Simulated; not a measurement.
# Pd3Bi, PBE: a self-consistent calculation at fixed positions

Program: an electronic-structure code (development build), plane waves with its own PAW datasets. The cell is a known structure type with other elements put in, then strained and with its atoms displaced. It was generated, and needn't be a real material.

## Input

Lengths are in Å, energies in eV and positions fractional. Keys for the starting density, mixing and convergence are left out.

```yaml
crystal:
  lattice:
    - [4.281589, -0.081227, -0.106522]
    - [-0.081227, 4.212304, -0.102345]
    - [-0.106522, -0.102345, 4.182218]
  atoms:
    - { symbol: Pd, position: [0.011277, 0.461088, 0.51544] }
    - { symbol: Pd, position: [0.505258, 0.027501, 0.439539] }
    - { symbol: Pd, position: [0.479153, 0.473845, 0.961812] }
    - { symbol: Bi, position: [0.002598, 0.001174, 0.972957] }
kpoints:
  mp_grid: { grid: [4, 4, 4], shift: [0.5, 0.0, 0.5] }
magnetization:
  spin_polarized: false
scf:
  occupations: { method: fermi_dirac }
  lower_state_search: "off"
hamiltonian:
  pseudopotentials: { kind: paw }
  xc: pbe
basis:
  ecutwfc: 420
```

## Result

- Free energy: -33315.6483 eV per cell, -8328.9121 eV per atom (its zero depends on the PAW datasets)
- Energy extrapolated to zero smearing: -33315.6002 eV per cell
- Valence electrons: 69
- k-points at the start of the run: 32
- Spin: not polarised

Electrons near each atom are the smooth valence density's integral over a sphere (radii in Å: Pd 1.40, Bi 1.40). The spheres may overlap, only waves up to 11 Å⁻¹ are summed, and the values aren't ionic charges.

| Atom | Electrons |
|---|---|
| Pd 1 | 17.24 |
| Pd 2 | 17.21 |
| Pd 3 | 17.22 |
| Bi 4 | 12.82 |

Long-wave Fourier components of the smooth valence density, as its integral over the cell times exp(-iG·r), in electrons:

| h k l | d, Å | Re | Im |
|---|---|---|---|
| 1 0 0 | 4.275 | -3.78 | -2.60 |
| 0 1 0 | 4.206 | -3.46 | -8.35 |
| 0 0 1 | 4.174 | -3.35 | 1.24 |
| 1 0 -1 | 3.067 | -4.88 | -5.31 |
| 1 -1 0 | 3.060 | -3.11 | 1.57 |
| 0 1 -1 | 3.040 | -2.82 | 9.65 |
| 1 1 0 | 2.940 | -3.87 | 3.54 |
| 1 0 1 | 2.912 | -3.62 | 2.82 |
| 0 1 1 | 2.891 | -2.82 | -3.92 |
| 1 1 -1 | 2.488 | 33.5 | -3.41 |
| 1 -1 -1 | 2.469 | 34.3 | -8.14 |
| 1 -1 1 | 2.467 | 32.9 | 3.89 |
| 1 1 1 | 2.327 | 31.4 | 7.75 |
| 2 0 0 | 2.138 | 29.0 | 0.28 |

This state isn't known to be the ground state.
